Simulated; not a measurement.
# O4Cl2Pt2Hg2, r2SCAN: a self-consistent calculation at fixed positions

Program: an electronic-structure code (development build), plane waves with its own PAW datasets. The cell is a known structure type with other elements put in, then strained and with its atoms displaced. It was generated, and needn't be a real material.

## Input

Lengths are in Å, energies in eV and positions fractional. Keys for the starting density, mixing and convergence are left out.

```yaml
crystal:
  lattice:
    - [7.121421, 0.254757, -0.151352]
    - [0.138989, 3.765665, -0.036452]
    - [-1.25505, -0.09294, 5.617192]
  atoms:
    - { symbol: O, position: [0.840029, 0.220481, 0.503223] }
    - { symbol: O, position: [0.145704, 0.719921, 0.454239] }
    - { symbol: O, position: [0.428864, 0.223684, 0.574837] }
    - { symbol: O, position: [0.616723, 0.779152, 0.44367] }
    - { symbol: Cl, position: [0.783892, 0.743667, 0.007661] }
    - { symbol: Cl, position: [0.145376, 0.181257, 0.959855] }
    - { symbol: Pt, position: [0.893587, 0.72853, 0.65761] }
    - { symbol: Pt, position: [0.091959, 0.251197, 0.304314] }
    - { symbol: Hg, position: [0.567876, 0.235492, 0.301065] }
    - { symbol: Hg, position: [0.403495, 0.786024, 0.704447] }
kpoints:
  mp_grid: { grid: [3, 5, 3], shift: [0.5, 0.5, 0.5] }
magnetization:
  spin_polarized: false
scf:
  occupations: { method: fermi_dirac }
  lower_state_search: "off"
hamiltonian:
  pseudopotentials: { kind: paw }
  xc: r2scan
basis:
  ecutwfc: 500
```

## Result

- Free energy: -57155.6338 eV per cell, -5715.5634 eV per atom (its zero depends on the PAW datasets)
- Energy extrapolated to zero smearing: -57155.5385 eV per cell
- Valence electrons: 114
- k-points at the start of the run: 23
- Spin: not polarised

Electrons near each atom are the smooth valence density's integral over a sphere (radii in Å: O 0.95, Cl 1.28, Pt 1.40, Hg 1.40). The spheres may overlap, only waves up to 11 Å⁻¹ are summed, and the values aren't ionic charges.

| Atom | Electrons |
|---|---|
| O 1 | 5.69 |
| O 2 | 5.67 |
| O 3 | 5.78 |
| O 4 | 5.74 |
| Cl 5 | 6.26 |
| Cl 6 | 6.44 |
| Pt 7 | 16.98 |
| Pt 8 | 17.14 |
| Hg 9 | 19.07 |
| Hg 10 | 18.97 |

Long-wave Fourier components of the smooth valence density, as its integral over the cell times exp(-iG·r), in electrons:

| h k l | d, Å | Re | Im |
|---|---|---|---|
| 1 0 0 | 6.905 | -2.93 | 1.18 |
| 0 0 1 | 5.589 | -33.3 | -1.16 |
| 1 0 -1 | 4.958 | 1.96 | -0.60 |
| 1 0 1 | 3.913 | 6.69 | -3.80 |
| 0 1 0 | 3.758 | 6.17 | -0.20 |
| 2 0 0 | 3.453 | 17.0 | -0.27 |
| 1 1 0 | 3.397 | -10.5 | -1.56 |
| 2 0 -1 | 3.310 | 33.2 | 0.74 |
| 1 -1 0 | 3.212 | -0.63 | -2.34 |
| 0 1 -1 | 3.143 | 37.9 | -2.58 |
| 0 1 1 | 3.095 | -38.3 | -0.16 |
| 1 1 -1 | 3.090 | -9.62 | -5.13 |
| 1 -1 -1 | 2.908 | 9.09 | 4.51 |
| 1 0 -2 | 2.835 | 6.27 | 6.18 |

This state isn't known to be the ground state.
